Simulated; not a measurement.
# O10Sr2CsTa3, PBE: a self-consistent calculation at fixed positions

Program: an electronic-structure code (development build), plane waves with its own PAW datasets. The cell is strained, with displaced atoms. It was generated, and needn't be a real material.

## Input

Lengths are in Å, energies in eV and positions fractional. Keys for the starting density, mixing and convergence are left out.

```yaml
crystal:
  lattice:
    - [3.88693513, -0.09096781, 0.00327903]
    - [-0.09096781, 3.82514391, -0.04263461]
    - [0.01306559, -0.16988125, 15.39340705]
  atoms:
    - { symbol: O, position: [0.01073848, 0.49876725, 0.25532634] }
    - { symbol: O, position: [0.4839982, 0.98741238, 0.25340003] }
    - { symbol: O, position: [0.0168855, 0.50635722, 0.74814947] }
    - { symbol: O, position: [0.51345005, 0.00022298, 0.73853333] }
    - { symbol: Sr, position: [0.49189559, 0.50477119, 0.14199412] }
    - { symbol: Sr, position: [0.50534393, 0.50934942, 0.85630532] }
    - { symbol: O, position: [0.99986772, 0.99069288, 0.39545766] }
    - { symbol: O, position: [0.00063413, 0.9796141, 0.60371401] }
    - { symbol: Cs, position: [0.48133872, 0.50598724, 0.49950314] }
    - { symbol: Ta, position: [0.97126244, 0.9827199, 0.28843235] }
    - { symbol: Ta, position: [0.97542228, 0.98938938, 0.71387866] }
    - { symbol: O, position: [0.00661471, 0.9878577, 0.12853044] }
    - { symbol: O, position: [0.99527128, 0.01441704, 0.87079033] }
    - { symbol: O, position: [0.01140646, 0.49218542, 0.99797332] }
    - { symbol: O, position: [0.49598201, 0.99313177, 0.99919748] }
    - { symbol: Ta, position: [0.99552861, 0.00542667, 0.99890825] }
kpoints:
  mp_grid: { grid: [5, 5, 2], shift: [0.0, 0.0, 0.0] }
magnetization:
  spin_polarized: false
scf:
  occupations: { method: fermi_dirac }
  lower_state_search: "off"
hamiltonian:
  pseudopotentials: { kind: paw }
  xc: pbe
basis:
  ecutwfc: 420
```

## Result

- Free energy: -48250.5780 eV per cell, -3015.6611 eV per atom (its zero depends on the PAW datasets)
- Energy extrapolated to zero smearing: -48250.5780 eV per cell
- Valence electrons: 128
- k-points at the start of the run: 26
- Spin: not polarised

Electrons near each atom are the smooth valence density's integral over a sphere (radii in Å: O 0.95, Sr 1.40, Cs 1.40, Ta 1.40). The spheres may overlap, only waves up to 11 Å⁻¹ are summed, and the values aren't ionic charges.

| Atom | Electrons |
|---|---|
| O 1 | 5.82 |
| O 2 | 5.80 |
| O 3 | 5.82 |
| O 4 | 5.85 |
| Sr 5 | 8.10 |
| Sr 6 | 8.09 |
| O 7 | 5.92 |
| O 8 | 5.85 |
| Cs 9 | 6.71 |
| Ta 10 | 12.56 |
| Ta 11 | 12.56 |
| O 12 | 5.72 |
| O 13 | 5.74 |
| O 14 | 5.89 |
| O 15 | 5.86 |
| Ta 16 | 12.33 |

Long-wave Fourier components of the smooth valence density, as the integral over the cell of the density times exp(-iG·r), in electrons:

| h k l | d, Å | Re | Im |
|---|---|---|---|
| 0 0 1 | 15.391 | 20.0 | 0.25 |
| 0 0 2 | 7.695 | -14.5 | 0.30 |
| 0 0 3 | 5.130 | 12.4 | 0.06 |
| 1 0 0 | 3.884 | 28.5 | 0.79 |
| 0 0 4 | 3.848 | 22.7 | 0.52 |
| 0 1 0 | 3.821 | 28.4 | 3.27 |
| 1 0 1 | 3.766 | -0.69 | -0.33 |
| 1 0 -1 | 3.765 | 1.72 | -0.60 |
| 0 1 -1 | 3.728 | -0.74 | -1.31 |
| 0 1 1 | 3.690 | 0.75 | -1.25 |
| 1 0 2 | 3.468 | -5.86 | -0.94 |
| 1 0 -2 | 3.466 | -4.17 | -3.10 |
| 0 1 -2 | 3.453 | -5.87 | -1.24 |
| 0 1 2 | 3.393 | -4.06 | -2.19 |

This state isn't known to be the ground state.
